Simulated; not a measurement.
# Yb7Mn14Sb14, RPBE: a self-consistent calculation at fixed positions

Program: an electronic-structure code (development build), plane waves with its own PAW datasets. The cell is a slab in vacuum. It was generated, and needn't be a real material.

## Input

Lengths are in Å, energies in eV and positions fractional. Keys for the starting density, mixing and convergence are left out.

```yaml
crystal:
  lattice:
    - [4.651643, 0.0, 0.0]
    - [-0.120305, 7.345187, 0.0]
    - [0.0, 0.0, 38.237387]
  atoms:
    - { symbol: Yb, position: [0.751579, 0.952707, 0.047978] }
    - { symbol: Yb, position: [0.237655, 0.961849, 0.153113] }
    - { symbol: Yb, position: [0.757636, 0.927269, 0.244654] }
    - { symbol: Yb, position: [0.238616, 0.881395, 0.348383] }
    - { symbol: Yb, position: [0.717607, 0.868588, 0.444558] }
    - { symbol: Yb, position: [0.152223, 0.824022, 0.545911] }
    - { symbol: Yb, position: [0.60825, 0.806481, 0.652846] }
    - { symbol: Mn, position: [0.261239, 0.559618, 0.074825] }
    - { symbol: Mn, position: [0.742358, 0.556619, 0.18401] }
    - { symbol: Mn, position: [0.239041, 0.535312, 0.284303] }
    - { symbol: Mn, position: [0.715655, 0.468446, 0.388151] }
    - { symbol: Mn, position: [0.221723, 0.484099, 0.479364] }
    - { symbol: Mn, position: [0.67756, 0.446867, 0.578857] }
    - { symbol: Mn, position: [0.140621, 0.373528, 0.686183] }
    - { symbol: Mn, position: [0.291563, 0.330422, 0.014395] }
    - { symbol: Mn, position: [0.692599, 0.312882, 0.12198] }
    - { symbol: Mn, position: [0.228594, 0.315597, 0.20875] }
    - { symbol: Mn, position: [0.698442, 0.266017, 0.320515] }
    - { symbol: Mn, position: [0.199015, 0.265765, 0.418189] }
    - { symbol: Mn, position: [0.717823, 0.209185, 0.52067] }
    - { symbol: Mn, position: [0.178172, 0.210514, 0.614384] }
    - { symbol: Sb, position: [0.291747, 0.231937, 0.08476] }
    - { symbol: Sb, position: [0.697085, 0.22353, 0.178828] }
    - { symbol: Sb, position: [0.180136, 0.215852, 0.280808] }
    - { symbol: Sb, position: [0.729282, 0.143395, 0.378136] }
    - { symbol: Sb, position: [0.166508, 0.116383, 0.48159] }
    - { symbol: Sb, position: [0.609483, 0.132524, 0.585565] }
    - { symbol: Sb, position: [0.169323, 0.056072, 0.680682] }
    - { symbol: Sb, position: [0.245581, 0.719449, 0.024385] }
    - { symbol: Sb, position: [0.784769, 0.713026, 0.114063] }
    - { symbol: Sb, position: [0.182056, 0.653906, 0.214111] }
    - { symbol: Sb, position: [0.63093, 0.621809, 0.317824] }
    - { symbol: Sb, position: [0.132306, 0.60337, 0.418178] }
    - { symbol: Sb, position: [0.744826, 0.580053, 0.511284] }
    - { symbol: Sb, position: [0.158813, 0.564589, 0.611669] }
kpoints:
  mp_grid: { grid: [4, 3, 1], shift: [0.5, 0.0, 0.0] }
magnetization:
  spin_polarized: false
scf:
  occupations: { method: gaussian, width: 0.1334 }
  lower_state_search: "off"
hamiltonian:
  pseudopotentials: { kind: paw }
  xc: rpbe
basis:
  ecutwfc: 420
```

## Result

- Free energy: -242181.2742 eV per cell, -6919.4650 eV per atom (its zero depends on the PAW datasets)
- Energy extrapolated to zero smearing: -242180.8271 eV per cell
- Valence electrons: 588
- k-points at the start of the run: 6
- Spin: not polarised

Electrons near each atom are the smooth valence density's integral over a sphere (radii in Å: Yb 1.40, Mn 1.40, Sb 1.40). The spheres may overlap, only waves up to 11 Å⁻¹ are summed, and the values aren't ionic charges.

| Atom | Electrons |
|---|---|
| Yb 1 | 21.97 |
| Yb 2 | 21.96 |
| Yb 3 | 21.92 |
| Yb 4 | 21.96 |
| Yb 5 | 21.97 |
| Yb 6 | 21.95 |
| Yb 7 | 21.94 |
| Mn 8 | 14.52 |
| Mn 9 | 14.37 |
| Mn 10 | 14.53 |
| Mn 11 | 14.37 |
| Mn 12 | 14.29 |
| Mn 13 | 14.39 |
| Mn 14 | 14.08 |
| Mn 15 | 13.89 |
| Mn 16 | 14.52 |
| Mn 17 | 14.31 |
| Mn 18 | 14.37 |
| Mn 19 | 14.25 |
| Mn 20 | 14.18 |
| Mn 21 | 14.37 |
| Sb 22 | 13.30 |
| Sb 23 | 13.51 |
| Sb 24 | 13.24 |
| Sb 25 | 13.37 |
| Sb 26 | 13.20 |
| Sb 27 | 13.40 |
| Sb 28 | 13.24 |
| Sb 29 | 13.31 |
| Sb 30 | 13.07 |
| Sb 31 | 13.30 |
| Sb 32 | 13.31 |
| Sb 33 | 13.37 |
| Sb 34 | 13.22 |
| Sb 35 | 13.18 |

Long-wave Fourier components of the smooth valence density, as the integral over the cell of the density times exp(-iG·r), in electrons:

| h k l | d, Å | Re | Im |
|---|---|---|---|
| 0 0 1 | 38.237 | -125 | -176 |
| 0 0 2 | 19.119 | 41.0 | -119 |
| 0 0 3 | 12.746 | 20.3 | -14.8 |
| 0 0 4 | 9.559 | -30.5 | -14.3 |
| 0 0 5 | 7.647 | 10.0 | -46.1 |
| 0 1 0 | 7.345 | -4.03 | -12.8 |
| 0 1 1 | 7.213 | 4.17 | 12.6 |
| 0 1 -1 | 7.213 | 7.18 | -1.57 |
| 0 1 2 | 6.857 | -9.73 | 1.49 |
| 0 1 -2 | 6.857 | 0.66 | 15.9 |
| 0 0 6 | 6.373 | 25.7 | -28.9 |
| 0 1 3 | 6.364 | 7.72 | -4.43 |
| 0 1 -3 | 6.364 | 4.18 | 11.3 |
| 0 1 4 | 5.824 | 0.41 | 16.6 |

This state isn't known to be the ground state. Spin polarisation was switched off, and a magnetic state may lie much lower.
